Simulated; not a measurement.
# K4Ge2Cl4, r2SCAN with spin-orbit coupling: a self-consistent calculation at fixed positions

Program: an electronic-structure code (development build), plane waves with its own PAW datasets. The cell is a known structure type with other elements put in, then strained and with its atoms displaced. It was generated, and needn't be a real material.

## Input

Lengths are in Å, energies in eV and positions fractional. Keys for the starting density, mixing and convergence are left out.

```yaml
crystal:
  lattice:
    - [-0.024236, 0.001013, 6.605493]
    - [6.678405, -3.54681, 3.277604]
    - [6.689282, 3.521543, -3.326802]
  atoms:
    - { symbol: K, position: [0.315928, 0.01852, 0.705401] }
    - { symbol: K, position: [0.633924, 0.036516, 0.32249] }
    - { symbol: K, position: [0.181867, 0.647295, 0.000572] }
    - { symbol: K, position: [0.858912, 0.301134, 0.010277] }
    - { symbol: Ge, position: [0.285398, 0.472004, 0.494544] }
    - { symbol: Ge, position: [0.740513, 0.467908, 0.476066] }
    - { symbol: Cl, position: [0.335355, 0.740917, 0.43855] }
    - { symbol: Cl, position: [0.650537, 0.232663, 0.549578] }
    - { symbol: Cl, position: [0.214585, 0.366195, 0.814054] }
    - { symbol: Cl, position: [0.836445, 0.568894, 0.219546] }
kpoints:
  mp_grid: { grid: [4, 3, 3], shift: [0.0, 0.5, 0.5] }
magnetization:
  noncollinear: true
  spin_orbit: true
scf:
  occupations: { method: fermi_dirac }
hamiltonian:
  pseudopotentials: { kind: paw_fr }
  xc: r2scan
basis:
  ecutwfc: 500
```

## Result

- Free energy: -19104.1949 eV per cell, -1910.4195 eV per atom (its zero depends on the PAW datasets)
- Energy extrapolated to zero smearing: -19104.1368 eV per cell
- Valence electrons: 92
- k-points at the start of the run: 19
- Spin: spinor wavefunctions, with every site's spin moment under 0.01 μB

Electrons near each atom are the smooth valence density's integral over a sphere (radii in Å: K 1.40, Ge 1.40, Cl 1.28). The spheres may overlap, only waves up to 11 Å⁻¹ are summed, and the values aren't ionic charges.

| Atom | Electrons |
|---|---|
| K 1 | 7.84 |
| K 2 | 7.84 |
| K 3 | 7.83 |
| K 4 | 7.83 |
| Ge 5 | 13.11 |
| Ge 6 | 13.00 |
| Cl 7 | 6.27 |
| Cl 8 | 6.46 |
| Cl 9 | 6.21 |
| Cl 10 | 6.27 |

Long-wave Fourier components of the smooth valence density, as its integral over the cell times exp(-iG·r), in electrons:

| h k l | d, Å | Re | Im |
|---|---|---|---|
| 0 1 1 | 6.684 | 18.9 | 8.54 |
| 0 1 0 | 6.259 | -26.2 | -10.4 |
| 0 0 1 | 6.239 | -23.2 | -3.14 |
| 1 0 -1 | 5.939 | 1.06 | -2.64 |
| 1 1 0 | 5.905 | 3.46 | 1.49 |
| 1 0 0 | 4.827 | -5.39 | -2.93 |
| 1 1 -1 | 4.826 | -7.14 | 0.04 |
| 1 -1 -1 | 3.928 | -4.34 | -2.03 |
| 1 0 -2 | 3.918 | -0.34 | 3.61 |
| 1 2 0 | 3.907 | -6.18 | 1.14 |
| 1 1 1 | 3.898 | -2.71 | -3.26 |
| 0 2 1 | 3.776 | -29.2 | -9.86 |
| 0 1 2 | 3.763 | -30.1 | -6.47 |
| 1 -1 -2 | 3.707 | -1.03 | 7.89 |

A later search on this cell and these settings reached a state 3.0 meV per atom lower, so the state above isn't the ground state.
